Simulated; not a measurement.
# Eu2Zn10, PBE: a self-consistent calculation at fixed positions

Program: an electronic-structure code (development build), plane waves with its own PAW datasets. The cell matches entry 1524570 of the Crystallography Open Database, at 1.026 times its volume per atom.

## Input

Lengths are in Å, energies in eV and positions fractional. Keys for the starting density, mixing and convergence are left out.

```yaml
crystal:
  lattice:
    - [5.5018445, 0.0, 4.3225896]
    - [-2.75092225, 4.76473453, 0.0]
    - [5.5018445, 0.0, -4.3225896]
  atoms:
    - { symbol: Eu, position: [0.0, 0.0, 0.0], spin: 7.0 }
    - { symbol: Eu, position: [0.5, 0.0, 0.5], spin: -7.0 }
    - { symbol: Zn, position: [0.0, 0.0, 0.5], spin: 0.0 }
    - { symbol: Zn, position: [0.5, 0.0, 0.0], spin: 0.0 }
    - { symbol: Zn, position: [0.0, 0.5, 0.5], spin: 0.0 }
    - { symbol: Zn, position: [0.5, 0.5, 0.0], spin: 0.0 }
    - { symbol: Zn, position: [0.25, 0.5, 0.75], spin: 0.0 }
    - { symbol: Zn, position: [0.75, 0.5, 0.25], spin: 0.0 }
    - { symbol: Zn, position: [0.16665, 0.6667, 0.16665], spin: 0.0 }
    - { symbol: Zn, position: [0.66665, 0.6667, 0.66665], spin: 0.0 }
    - { symbol: Zn, position: [0.3333, 0.3333, 0.3333], spin: 0.0 }
    - { symbol: Zn, position: [0.8333, 0.3333, 0.8333], spin: 0.0 }
kpoints:
  mp_grid: { grid: [3, 4, 3], shift: [0.0, 0.0, 0.0] }
magnetization:
  spin_polarized: true
scf:
  occupations: { method: methfessel_paxton, width: 0.2677 }
hamiltonian:
  pseudopotentials: { kind: paw }
  xc: pbe
basis:
  ecutwfc: 420
```

## Result

- Free energy: -50726.2659 eV per cell, -4227.1888 eV per atom (its zero depends on the PAW datasets)
- Energy extrapolated to zero smearing: -50726.2930 eV per cell
- Valence electrons: 154
- k-points at the start of the run: 14
- Spin: collinear
- Total spin moment of the cell: about 0.0 μB

Electrons near each atom are the smooth valence density's integral over a sphere (radii in Å: Eu 1.40, Zn 1.40). The spheres may overlap, only waves up to 11 Å⁻¹ are summed, and the values aren't ionic charges. The spin moments are the program's own, from other spheres that don't overlap.

| Atom | Electrons | Spin moment, μB |
|---|---|---|
| Eu 1 | 14.79 | 6.75 |
| Eu 2 | 14.79 | -6.75 |
| Zn 3 | 11.29 | 0.00 |
| Zn 4 | 11.29 | 0.00 |
| Zn 5 | 11.29 | 0.00 |
| Zn 6 | 11.29 | 0.00 |
| Zn 7 | 11.29 | 0.00 |
| Zn 8 | 11.29 | 0.00 |
| Zn 9 | 11.37 | 0.00 |
| Zn 10 | 11.37 | 0.00 |
| Zn 11 | 11.37 | 0.00 |
| Zn 12 | 11.37 | 0.00 |

Long-wave Fourier components of the smooth valence density, as its integral over the cell times exp(-iG·r), in electrons:

| h k l | d, Å | Re | Im |
|---|---|---|---|
| 1 0 1 | 4.765 | -14.7 | -0.01 |
| 1 -1 1 | 4.765 | -14.7 | -0.01 |
| 0 1 0 | 4.765 | -14.7 | 0.00 |
| 1 0 -1 | 4.323 | 5.07 | 0.00 |
| 0 0 2 | 3.201 | 20.4 | -0.01 |
| 0 1 -2 | 3.201 | 20.4 | 0.01 |
| 2 0 0 | 3.201 | 20.4 | -0.01 |
| 2 -1 0 | 3.201 | 20.4 | -0.01 |
| 1 1 -1 | 3.201 | 20.4 | 0.00 |
| 1 -1 -1 | 3.201 | 20.4 | 0.00 |
| 2 -1 2 | 2.751 | 33.8 | 0.02 |
| 1 1 1 | 2.751 | 33.8 | 0.01 |
| 1 -2 1 | 2.751 | 33.8 | 0.01 |
| 2 0 2 | 2.382 | 44.4 | -0.01 |

This state isn't known to be the ground state.
